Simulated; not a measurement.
# Sm2Cs2Se6Zn2, PBE: a self-consistent calculation at fixed positions

Program: an electronic-structure code (development build), plane waves with its own PAW datasets. The cell is strained, with displaced atoms. It was generated, and needn't be a real material.

## Input

Lengths are in Å, energies in eV and positions fractional. Keys for the starting density, mixing and convergence are left out.

```yaml
crystal:
  lattice:
    - [4.471592, -0.044879, -0.004062]
    - [2.320091, -7.938037, -0.132233]
    - [0.010754, -0.183521, -11.345305]
  atoms:
    - { symbol: Sm, position: [0.966565, 0.010125, 0.005394] }
    - { symbol: Sm, position: [0.98999, 0.97732, 0.504829] }
    - { symbol: Cs, position: [0.734912, 0.488333, 0.735754] }
    - { symbol: Cs, position: [0.208103, 0.471158, 0.262931] }
    - { symbol: Se, position: [0.371182, 0.230972, 0.951327] }
    - { symbol: Se, position: [0.645629, 0.750039, 0.447425] }
    - { symbol: Se, position: [0.648502, 0.741862, 0.055772] }
    - { symbol: Se, position: [0.363349, 0.210362, 0.559467] }
    - { symbol: Se, position: [0.075032, 0.912974, 0.742837] }
    - { symbol: Se, position: [0.967179, 0.105357, 0.256857] }
    - { symbol: Zn, position: [0.472431, 0.084775, 0.75779] }
    - { symbol: Zn, position: [0.501934, 0.904947, 0.217537] }
kpoints:
  mp_grid: { grid: [4, 3, 2], shift: [0.5, 0.0, 0.5] }
magnetization:
  spin_polarized: false
scf:
  occupations: { method: fermi_dirac, width: 0.0107 }
  lower_state_search: "off"
hamiltonian:
  pseudopotentials: { kind: paw }
  xc: pbe
basis:
  ecutwfc: 420
```

## Result

- Free energy: -67288.8569 eV per cell, -5607.4047 eV per atom (its zero depends on the PAW datasets)
- Energy extrapolated to zero smearing: -67288.8396 eV per cell
- Valence electrons: 170
- k-points at the start of the run: 12
- Spin: not polarised

Electrons near each atom are the smooth valence density's integral over a sphere (radii in Å: Sm 1.40, Cs 1.40, Se 1.40, Zn 1.40). The spheres may overlap, only waves up to 11 Å⁻¹ are summed, and the values aren't ionic charges.

| Atom | Electrons |
|---|---|
| Sm 1 | 13.62 |
| Sm 2 | 13.64 |
| Cs 3 | 6.68 |
| Cs 4 | 6.68 |
| Se 5 | 15.06 |
| Se 6 | 14.98 |
| Se 7 | 15.05 |
| Se 8 | 15.05 |
| Se 9 | 15.09 |
| Se 10 | 15.04 |
| Zn 11 | 11.21 |
| Zn 12 | 11.18 |

Long-wave Fourier components of the smooth valence density, as the integral over the cell of the density times exp(-iG·r), in electrons:

| h k l | d, Å | Re | Im |
|---|---|---|---|
| 0 0 1 | 11.341 | 0.36 | 0.12 |
| 0 1 0 | 7.911 | 62.1 | -1.01 |
| 0 1 1 | 6.590 | 13.6 | 1.10 |
| 0 1 -1 | 6.391 | -13.4 | -5.88 |
| 0 0 2 | 5.670 | 9.13 | -6.95 |
| 0 1 2 | 4.682 | 2.44 | -1.02 |
| 0 1 -2 | 4.539 | -4.66 | 8.67 |
| 1 1 0 | 4.326 | -14.4 | -5.83 |
| 1 0 0 | 4.279 | -5.24 | -0.12 |
| 1 1 1 | 4.056 | -17.7 | 2.84 |
| 1 1 -1 | 4.028 | 14.3 | -1.86 |
| 1 0 -1 | 4.014 | -18.4 | 5.30 |
| 1 0 1 | 3.994 | 10.1 | -1.60 |
| 0 2 0 | 3.956 | -1.97 | -6.93 |

This state isn't known to be the ground state. Spin polarisation was switched off, and a magnetic state may lie much lower.
